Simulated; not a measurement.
# GeLiIn, PBE: a self-consistent calculation at fixed positions

Program: an electronic-structure code (development build), plane waves with its own PAW datasets. The cell is a known structure type with other elements put in, at an estimated volume. It was generated, and needn't be a real material.

## Input

Lengths are in Å, energies in eV and positions fractional. Keys for the starting density, mixing and convergence are left out.

```yaml
crystal:
  lattice:
    - [0.0, 3.210448, 3.210448]
    - [3.210448, 0.0, 3.210448]
    - [3.210448, 3.210448, 0.0]
  atoms:
    - { symbol: Ge, position: [0.5, 0.5, 0.5] }
    - { symbol: Li, position: [0.75, 0.75, 0.75] }
    - { symbol: In, position: [0.25, 0.25, 0.25] }
kpoints:
  mp_grid: { grid: [5, 5, 5], shift: [0.0, 0.0, 0.0] }
magnetization:
  spin_polarized: false
scf:
  occupations: { method: gaussian, width: 0.034 }
  lower_state_search: "off"
hamiltonian:
  pseudopotentials: { kind: paw }
  xc: pbe
basis:
  ecutwfc: 420
```

## Result

- Free energy: -10098.1661 eV per cell, -3366.0554 eV per atom (its zero depends on the PAW datasets)
- Energy extrapolated to zero smearing: -10098.1656 eV per cell
- Valence electrons: 30
- k-points at the start of the run: 10
- Spin: not polarised

Electrons near each atom are the smooth valence density's integral over a sphere (radii in Å: Ge 1.40, Li 1.40, In 1.40). The spheres may overlap, only waves up to 11 Å⁻¹ are summed, and the values aren't ionic charges.

| Atom | Electrons |
|---|---|
| Ge 1 | 12.92 |
| Li 2 | 2.60 |
| In 3 | 11.47 |

Long-wave Fourier components of the smooth valence density, as its integral over the cell times exp(-iG·r), in electrons:

| h k l | d, Å | Re | Im |
|---|---|---|---|
| 0 0 1 | 3.707 | -10.8 | -6.84 |
| 0 1 0 | 3.707 | -10.8 | -6.84 |
| 1 0 0 | 3.707 | -10.8 | -6.84 |
| 1 1 1 | 3.707 | -10.8 | 6.84 |
| 0 1 1 | 3.210 | 0.21 | 0.00 |
| 1 0 1 | 3.210 | 0.21 | 0.00 |
| 1 1 0 | 3.210 | 0.21 | 0.00 |
| 0 1 -1 | 2.270 | 15.2 | 0.00 |
| 1 0 -1 | 2.270 | 15.2 | 0.00 |
| 1 1 2 | 2.270 | 15.2 | 0.00 |
| 1 2 1 | 2.270 | 15.2 | 0.00 |
| 1 -1 0 | 2.270 | 15.2 | 0.00 |
| 2 1 1 | 2.270 | 15.2 | 0.00 |
| 0 1 2 | 1.936 | -7.02 | 3.03 |

This state isn't known to be the ground state.
